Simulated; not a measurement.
# BrCsI2, r2SCAN: a self-consistent calculation at fixed positions

Program: an electronic-structure code (development build), plane waves with its own PAW datasets. The cell is a known structure type with other elements put in, then strained and with its atoms displaced. It was generated, and needn't be a real material.

## Input

Lengths are in Å, energies in eV and positions fractional. Keys for the starting density, mixing and convergence are left out.

```yaml
crystal:
  lattice:
    - [5.597064, -0.01014, -0.015554]
    - [1.843112, 5.361238, 0.01614]
    - [1.836085, 1.35138, 5.136648]
  atoms:
    - { symbol: Br, position: [0.516889, 0.492997, 0.496299] }
    - { symbol: Cs, position: [0.006937, 0.01021, 0.990806] }
    - { symbol: I, position: [0.278921, 0.277331, 0.303585] }
    - { symbol: I, position: [0.705949, 0.707607, 0.689893] }
kpoints:
  mp_grid: { grid: [4, 4, 4], shift: [0.5, 0.0, 0.5] }
magnetization:
  spin_polarized: false
scf:
  occupations: { method: fermi_dirac }
  lower_state_search: "off"
hamiltonian:
  pseudopotentials: { kind: paw }
  xc: r2scan
basis:
  ecutwfc: 500
```

## Result

- Free energy: -23538.0313 eV per cell, -5884.5078 eV per atom (its zero depends on the PAW datasets)
- Energy extrapolated to zero smearing: -23538.0313 eV per cell
- Valence electrons: 50
- k-points at the start of the run: 32
- Spin: not polarised

Electrons near each atom are the smooth valence density's integral over a sphere (radii in Å: Br 1.40, Cs 1.40, I 1.40). The spheres may overlap, only waves up to 11 Å⁻¹ are summed, and the values aren't ionic charges.

| Atom | Electrons |
|---|---|
| Br 1 | 6.10 |
| Cs 2 | 6.69 |
| I 3 | 15.13 |
| I 4 | 15.15 |

Long-wave Fourier components of the smooth valence density, as the integral over the cell of the density times exp(-iG·r), in electrons:

| h k l | d, Å | Re | Im |
|---|---|---|---|
| 0 1 0 | 5.182 | -5.33 | -0.96 |
| 1 0 0 | 5.140 | -5.55 | -0.09 |
| 0 0 1 | 5.136 | -9.01 | -0.04 |
| 0 1 1 | 4.237 | -12.1 | -1.19 |
| 1 1 0 | 4.188 | -13.6 | -2.97 |
| 1 1 1 | 4.181 | 18.7 | 2.05 |
| 1 0 1 | 4.171 | -11.9 | -1.71 |
| 1 -1 0 | 3.276 | 28.3 | -0.40 |
| 1 0 -1 | 3.261 | 27.9 | -0.18 |
| 0 1 -1 | 3.252 | 27.8 | 0.23 |
| 1 -1 -1 | 2.774 | -6.17 | 0.44 |
| 1 2 1 | 2.759 | 14.7 | 1.37 |
| 1 -1 1 | 2.750 | -6.49 | 0.31 |
| 1 1 -1 | 2.746 | -1.56 | -0.36 |

This state isn't known to be the ground state.
